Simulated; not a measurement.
# ZrSrO3, PBE0: a self-consistent calculation at fixed positions

Program: an electronic-structure code (development build), plane waves with its own PAW datasets. The cell is strained, with displaced atoms. It was generated, and needn't be a real material.

## Input

Lengths are in Å, energies in eV and positions fractional. Keys for the starting density, mixing and convergence are left out.

```yaml
crystal:
  lattice:
    - [4.101337, -0.057639, -0.060686]
    - [-0.057639, 4.095376, -0.07736]
    - [-0.060686, -0.07736, 3.97826]
  atoms:
    - { symbol: Zr, position: [0.982986, 0.990581, 0.978888] }
    - { symbol: Sr, position: [0.513868, 0.530972, 0.523108] }
    - { symbol: O, position: [0.443778, 0.992459, 0.988992] }
    - { symbol: O, position: [0.020823, 0.482867, 0.987293] }
    - { symbol: O, position: [0.969294, 0.964016, 0.459889] }
kpoints:
  mp_grid: { grid: [3, 3, 3], shift: [0, 0, 0] }
magnetization:
  spin_polarized: false
scf:
  occupations: { method: fermi_dirac, width: 0.0129 }
hamiltonian:
  pseudopotentials: { kind: paw }
  xc: pbe0
basis:
  ecutwfc: 420
```

## Result

The hybrid ran on the mesh above. Its free energy and density were then corrected to a 5×5×5 mesh, by adding the change that a PBE run showed between the two meshes.

- Free energy: -9442.6522 eV per cell, -1888.5304 eV per atom (its zero depends on the PAW datasets)
- Valence electrons: 40
- k-points at the start of the run: 14
- Spin: not polarised

Electrons near each atom are the smooth valence density's integral over a sphere (radii in Å: Zr 1.40, Sr 1.40, O 0.95). The spheres may overlap, only waves up to 11 Å⁻¹ are summed, and the values aren't ionic charges.

| Atom | Electrons |
|---|---|
| Zr 1 | 10.96 |
| Sr 2 | 8.01 |
| O 3 | 5.84 |
| O 4 | 5.81 |
| O 5 | 5.87 |

Long-wave Fourier components of the smooth valence density, as its integral over the cell times exp(-iG·r), in electrons:

| h k l | d, Å | Re | Im |
|---|---|---|---|
| 1 0 0 | 4.099 | 7.04 | -0.15 |
| 0 1 0 | 4.092 | 6.84 | 2.55 |
| 0 0 1 | 3.975 | 6.91 | 1.37 |
| 1 -1 0 | 2.939 | 6.00 | 0.32 |
| 0 1 -1 | 2.908 | 5.59 | -0.75 |
| 1 0 -1 | 2.898 | 5.64 | -1.84 |
| 1 1 0 | 2.855 | 5.17 | -0.12 |
| 1 0 1 | 2.810 | 5.86 | -3.64 |
| 0 1 1 | 2.797 | 5.48 | -2.73 |
| 1 1 -1 | 2.374 | -10.1 | -0.89 |
| 1 -1 1 | 2.370 | -10.0 | -0.72 |
| 1 -1 -1 | 2.356 | -9.75 | 0.17 |
| 1 1 1 | 2.267 | -8.52 | -1.64 |
| 2 0 0 | 2.049 | 14.1 | 2.81 |

This state isn't known to be the ground state.
